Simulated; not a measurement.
# Rb2PtCl6, a composed functional: a self-consistent calculation at fixed positions

Program: an electronic-structure code (development build), plane waves with its own PAW datasets. The cell is a known structure type with other elements put in, at an estimated volume, with no exact symmetry. It was generated, and needn't be a real material.

## Input

Lengths are in Å, energies in eV and positions fractional. Keys for the starting density, mixing and convergence are left out.

```yaml
crystal:
  lattice:
    - [0.00950628, 4.92555575, 4.91717558]
    - [4.90713583, -0.00584315, 4.93252501]
    - [4.8953312, 4.92909954, 0.00596148]
  atoms:
    - { symbol: Rb, position: [0.249363, 0.240825, 0.241908] }
    - { symbol: Rb, position: [0.744581, 0.740305, 0.751399] }
    - { symbol: Pt, position: [0.995891, 0.996318, 0.000186] }
    - { symbol: Cl, position: [0.747644, 0.233004, 0.254081] }
    - { symbol: Cl, position: [0.249584, 0.768632, 0.240148] }
    - { symbol: Cl, position: [0.251946, 0.732449, 0.758171] }
    - { symbol: Cl, position: [0.766853, 0.235404, 0.749965] }
    - { symbol: Cl, position: [0.231276, 0.237149, 0.768336] }
    - { symbol: Cl, position: [0.769945, 0.75989, 0.219107] }
kpoints:
  mp_grid: { grid: [3, 3, 3], shift: [0.5, 0.5, 0.5] }
magnetization:
  spin_polarized: false
scf:
  occupations: { method: fermi_dirac }
  lower_state_search: "off"
hamiltonian:
  pseudopotentials: { kind: paw }
  xc: { exchange: { pbe: 0.33, b88: 0.67 }, correlation: pbe }
basis:
  ecutwfc: 420
```

## Result

- Free energy: -25604.7227 eV per cell, -2844.9692 eV per atom (its zero depends on the PAW datasets)
- Energy extrapolated to zero smearing: -25604.7222 eV per cell
- Valence electrons: 78
- k-points at the start of the run: 14
- Spin: not polarised

Electrons near each atom are the smooth valence density's integral over a sphere (radii in Å: Rb 1.40, Pt 1.40, Cl 1.28). The spheres may overlap, only waves up to 11 Å⁻¹ are summed, and the values aren't ionic charges.

| Atom | Electrons |
|---|---|
| Rb 1 | 7.46 |
| Rb 2 | 7.46 |
| Pt 3 | 17.00 |
| Cl 4 | 6.18 |
| Cl 5 | 6.18 |
| Cl 6 | 6.16 |
| Cl 7 | 6.21 |
| Cl 8 | 6.24 |
| Cl 9 | 6.28 |

Long-wave Fourier components of the smooth valence density, as its integral over the cell times exp(-iG·r), in electrons:

| h k l | d, Å | Re | Im |
|---|---|---|---|
| 0 1 0 | 5.689 | 17.3 | 0.36 |
| 1 1 1 | 5.680 | 15.6 | 0.75 |
| 0 0 1 | 5.671 | 18.0 | 0.08 |
| 1 0 0 | 5.666 | 16.9 | 0.31 |
| 1 0 1 | 4.930 | 12.5 | 0.05 |
| 1 1 0 | 4.922 | 12.5 | 0.14 |
| 0 1 1 | 4.896 | 12.4 | -0.76 |
| 0 1 -1 | 3.487 | 13.6 | 2.50 |
| 2 1 1 | 3.480 | 13.3 | 3.04 |
| 1 2 1 | 3.479 | 13.3 | 0.07 |
| 1 -1 0 | 3.475 | 13.5 | 0.76 |
| 1 1 2 | 3.473 | 13.2 | 2.18 |
| 1 0 -1 | 3.464 | 13.6 | -0.36 |
| 1 -1 1 | 2.974 | 9.98 | 0.05 |

This state isn't known to be the ground state.
